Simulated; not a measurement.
# Pt3Li, PBEsol with spin-orbit coupling: a self-consistent calculation at fixed positions

Program: an electronic-structure code (development build), plane waves with its own PAW datasets. The cell is a known structure type with other elements put in, then strained and with its atoms displaced. It was generated, and needn't be a real material.

## Input

Lengths are in Å, energies in eV and positions fractional. Keys for the starting density, mixing and convergence are left out.

```yaml
crystal:
  lattice:
    - [3.944546, 0.092816, 0.118045]
    - [0.092816, 3.810024, -0.074657]
    - [0.118045, -0.074657, 3.90225]
  atoms:
    - { symbol: Pt, position: [0.011251, 0.455137, 0.475572] }
    - { symbol: Pt, position: [0.425525, 0.068104, 0.446268] }
    - { symbol: Pt, position: [0.56447, 0.53564, 0.027755] }
    - { symbol: Li, position: [0.055428, 0.986955, 0.974776] }
kpoints:
  mp_grid: { grid: [5, 5, 5], shift: [0.0, 0.5, 0.0] }
magnetization:
  noncollinear: true
  spin_orbit: true
scf:
  occupations: { method: cold, width: 0.1368 }
hamiltonian:
  pseudopotentials: { kind: paw_fr }
  xc: pbesol
basis:
  ecutwfc: 420
```

## Result

- Free energy: -37454.7967 eV per cell, -9363.6992 eV per atom (its zero depends on the PAW datasets)
- Energy extrapolated to zero smearing: -37454.7959 eV per cell
- Valence electrons: 57
- k-points at the start of the run: 63
- Spin: spinor wavefunctions, with every site's spin moment under 0.01 μB

Electrons near each atom are the smooth valence density's integral over a sphere (radii in Å: Pt 1.40, Li 1.40). The spheres may overlap, only waves up to 11 Å⁻¹ are summed, and the values aren't ionic charges.

| Atom | Electrons |
|---|---|
| Pt 1 | 17.44 |
| Pt 2 | 17.49 |
| Pt 3 | 17.11 |
| Li 4 | 3.39 |

Long-wave Fourier components of the smooth valence density, as its integral over the cell times exp(-iG·r), in electrons:

| h k l | d, Å | Re | Im |
|---|---|---|---|
| 1 0 0 | 3.936 | -8.69 | -2.45 |
| 0 0 1 | 3.894 | -10.2 | -8.30 |
| 0 1 0 | 3.804 | -11.1 | -5.92 |
| 1 0 1 | 2.858 | -9.97 | 11.9 |
| 1 1 0 | 2.806 | -10.0 | -8.96 |
| 0 1 -1 | 2.779 | -5.50 | 8.59 |
| 1 0 -1 | 2.687 | -7.71 | 4.76 |
| 1 -1 0 | 2.670 | -3.99 | -6.66 |
| 0 1 1 | 2.667 | -7.98 | 9.08 |
| 1 1 1 | 2.292 | 21.7 | -0.15 |
| 1 -1 1 | 2.278 | 19.0 | 2.65 |
| 1 1 -1 | 2.262 | 23.4 | -5.86 |
| 1 -1 -1 | 2.133 | 20.5 | -0.58 |
| 2 0 0 | 1.968 | 15.1 | -1.31 |

This state isn't known to be the ground state.
